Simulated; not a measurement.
# SC, PBE: a self-consistent calculation at fixed positions

Program: an electronic-structure code (development build), plane waves with its own PAW datasets. The cell is a known structure type with other elements put in, then strained and with its atoms displaced. It was generated, and needn't be a real material.

## Input

Lengths are in Å, energies in eV and positions fractional. Keys for the starting density, mixing and convergence are left out.

```yaml
crystal:
  lattice:
    - [3.507306, -0.111299, -0.026787]
    - [-0.111299, 3.596352, 0.045272]
    - [-0.026787, 0.045272, 3.583759]
  atoms:
    - { symbol: S, position: [0.916839, 0.030015, 0.01071] }
    - { symbol: C, position: [0.546289, 0.541784, 0.511709] }
kpoints:
  mp_grid: { grid: [5, 5, 5], shift: [0.0, 0.0, 0.5] }
magnetization:
  spin_polarized: false
scf:
  occupations: { method: cold, width: 0.1013 }
  lower_state_search: "off"
hamiltonian:
  pseudopotentials: { kind: paw }
  xc: pbe
basis:
  ecutwfc: 420
```

## Result

- Free energy: -1145.4596 eV per cell, -572.7298 eV per atom (its zero depends on the PAW datasets)
- Energy extrapolated to zero smearing: -1145.4597 eV per cell
- Valence electrons: 10
- k-points at the start of the run: 63
- Spin: not polarised

Electrons near each atom are the smooth valence density's integral over a sphere (radii in Å: S 1.32, C 1.06). The spheres may overlap, only waves up to 11 Å⁻¹ are summed, and the values aren't ionic charges.

| Atom | Electrons |
|---|---|
| S 1 | 4.74 |
| C 2 | 2.80 |

Long-wave Fourier components of the smooth valence density, as the integral over the cell of the density times exp(-iG·r), in electrons:

| h k l | d, Å | Re | Im |
|---|---|---|---|
| 0 1 0 | 3.590 | 0.81 | 0.04 |
| 0 0 1 | 3.583 | 0.77 | -0.03 |
| 1 0 0 | 3.502 | 0.38 | 2.28 |
| 1 -1 0 | 2.589 | 3.03 | 1.14 |
| 0 1 1 | 2.568 | 3.25 | -0.98 |
| 1 0 -1 | 2.522 | 2.95 | 0.61 |
| 0 1 -1 | 2.506 | 3.19 | -0.49 |
| 1 0 1 | 2.487 | 2.91 | 0.18 |
| 1 1 0 | 2.432 | 2.72 | -0.25 |
| 1 -1 -1 | 2.127 | -0.43 | 0.60 |
| 1 -1 1 | 2.071 | -0.34 | 0.60 |
| 1 1 1 | 2.019 | -0.05 | 0.73 |
| 1 1 -1 | 2.006 | -0.15 | 0.68 |
| 0 2 0 | 1.795 | 1.02 | -0.51 |

This state isn't known to be the ground state.
